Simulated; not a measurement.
# Sb3ZnSc2, LDA: a self-consistent calculation at fixed positions

Program: an electronic-structure code (development build), plane waves with its own PAW datasets. The cell is a crystal's, with a point defect. It was generated, and needn't be a real material.

## Input

Lengths are in Å, energies in eV and positions fractional. Keys for the starting density, mixing and convergence are left out.

```yaml
crystal:
  lattice:
    - [3.947812, 0.004973, -0.008791]
    - [0.004973, 3.912019, 0.010571]
    - [-0.019268, 0.023167, 8.603778]
  atoms:
    - { symbol: Sb, position: [0.499617, 0.495487, 0.988286] }
    - { symbol: Zn, position: [0.996183, 0.021731, 0.98832] }
    - { symbol: Sb, position: [0.00044, 0.459869, 0.723009] }
    - { symbol: Sc, position: [0.436336, 0.995279, 0.250448] }
    - { symbol: Sb, position: [0.023629, 0.50083, 0.369329] }
    - { symbol: Sc, position: [0.508984, 0.02642, 0.630147] }
kpoints:
  mp_grid: { grid: [5, 5, 2], shift: [0.0, 0.0, 0.0] }
magnetization:
  spin_polarized: false
scf:
  occupations: { method: fermi_dirac, width: 0.0114 }
  lower_state_search: "off"
hamiltonian:
  pseudopotentials: { kind: paw }
  xc: lda
basis:
  ecutwfc: 420
```

## Result

- Free energy: -26433.4294 eV per cell, -4405.5716 eV per atom (its zero depends on the PAW datasets)
- Energy extrapolated to zero smearing: -26433.4282 eV per cell
- Valence electrons: 79
- k-points at the start of the run: 26
- Spin: not polarised

Electrons near each atom are the smooth valence density's integral over a sphere (radii in Å: Sb 1.40, Zn 1.40, Sc 1.40). The spheres may overlap, only waves up to 11 Å⁻¹ are summed, and the values aren't ionic charges.

| Atom | Electrons |
|---|---|
| Sb 1 | 13.24 |
| Zn 2 | 11.36 |
| Sb 3 | 13.37 |
| Sc 4 | 9.66 |
| Sb 5 | 13.25 |
| Sc 6 | 9.58 |

Long-wave Fourier components of the smooth valence density, as its integral over the cell times exp(-iG·r), in electrons:

| h k l | d, Å | Re | Im |
|---|---|---|---|
| 0 0 1 | 8.604 | 6.45 | 2.59 |
| 0 0 2 | 4.302 | 0.83 | 2.53 |
| 1 0 0 | 3.948 | 5.54 | -4.06 |
| 0 1 0 | 3.912 | -7.23 | -5.30 |
| 1 0 -1 | 3.594 | -0.32 | -2.98 |
| 1 0 1 | 3.582 | -8.85 | 4.92 |
| 0 1 1 | 3.568 | 6.51 | -4.70 |
| 0 1 -1 | 3.554 | -0.99 | 4.06 |
| 1 0 -2 | 2.915 | -4.76 | -9.03 |
| 1 0 2 | 2.902 | -1.50 | 14.3 |
| 0 1 2 | 2.902 | -0.03 | -11.3 |
| 0 1 -2 | 2.886 | 3.21 | 12.4 |
| 0 0 3 | 2.868 | 32.2 | 0.62 |
| 1 1 0 | 2.782 | -11.0 | -2.61 |

This state isn't known to be the ground state.
